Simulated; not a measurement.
# SnMnCo2, PBEsol: a self-consistent calculation at fixed positions

Program: an electronic-structure code (development build), plane waves with its own PAW datasets. The cell is a known structure type with other elements put in, at an estimated volume, with no exact symmetry. It was generated, and needn't be a real material.

## Input

Lengths are in Å, energies in eV and positions fractional. Keys for the starting density, mixing and convergence are left out.

```yaml
crystal:
  lattice:
    - [-0.008098, 2.935058, 2.937769]
    - [2.936312, -0.002426, 2.932097]
    - [2.930485, 2.92356, 0.0034]
  atoms:
    - { symbol: Sn, position: [0.510331, 0.444077, 0.558212] }
    - { symbol: Mn, position: [0.030897, 0.000458, 0.94971], spin: 4.42, spin_axis: [0.28797, -0.93528, 0.20574] }
    - { symbol: Co, position: [0.221053, 0.320887, 0.201416], spin: 2.95, spin_axis: [0.50946, 0.72053, -0.47041] }
    - { symbol: Co, position: [0.744903, 0.774335, 0.729515], spin: 2.95, spin_axis: [-0.39157, -0.25211, 0.88494] }
kpoints:
  mp_grid: { grid: [5, 5, 5], shift: [0.0, 0.5, 0.5] }
magnetization:
  noncollinear: true
  spin_orbit: false
scf:
  occupations: { method: methfessel_paxton, width: 0.0415 }
hamiltonian:
  pseudopotentials: { kind: paw }
  xc: pbesol
basis:
  ecutwfc: 420
```

## Result

The moments were held by a constraint that the input above leaves out: spin_locking {"lock_directions": true}.

- Free energy: -20003.1536 eV per cell, -5000.7884 eV per atom (its zero depends on the PAW datasets)
- Energy extrapolated to zero smearing: -20003.1537 eV per cell
- Valence electrons: 63
- k-points at the start of the run: 125
- Spin: spinor wavefunctions
- Total spin moment of the cell: about (0.7, -3.2, 1.3) μB

Electrons near each atom are the smooth valence density's integral over a sphere (radii in Å: Sn 1.40, Mn 1.40, Co 1.39). The spheres may overlap, only waves up to 11 Å⁻¹ are summed, and the values aren't ionic charges. The spin moments are the program's own, under a smooth weight round each atom that overlaps its neighbours', so an atom can show some of a neighbour's spin and they needn't add up to the total.

| Atom | Electrons | Spin moment (x, y, z), μB |
|---|---|---|
| Sn 1 | 12.95 | 0.00, -0.02, 0.01 |
| Mn 2 | 14.81 | 0.84, -2.73, 0.60 |
| Co 3 | 17.26 | 0.01, -0.04, 0.01 |
| Co 4 | 17.15 | -0.26, -0.21, 0.62 |

Long-wave Fourier components of the smooth valence density, as the integral over the cell of the density times exp(-iG·r), in electrons:

| h k l | d, Å | Re | Im |
|---|---|---|---|
| 1 0 0 | 3.397 | 3.95 | -1.37 |
| 0 1 0 | 3.389 | -1.05 | -1.99 |
| 1 1 1 | 3.385 | 1.62 | 2.04 |
| 0 0 1 | 3.380 | 4.52 | 7.20 |
| 0 1 1 | 2.937 | -7.13 | 5.14 |
| 1 1 0 | 2.933 | -6.76 | 5.06 |
| 1 0 1 | 2.930 | -5.93 | -10.0 |
| 1 -1 0 | 2.080 | 30.3 | 3.95 |
| 1 0 -1 | 2.076 | 31.6 | -4.36 |
| 2 1 1 | 2.076 | 32.6 | 1.22 |
| 1 2 1 | 2.075 | 31.8 | -2.95 |
| 0 1 -1 | 2.070 | 28.0 | -8.32 |
| 1 1 2 | 2.070 | 30.9 | 5.63 |
| 1 -1 -1 | 1.774 | -0.84 | -3.41 |
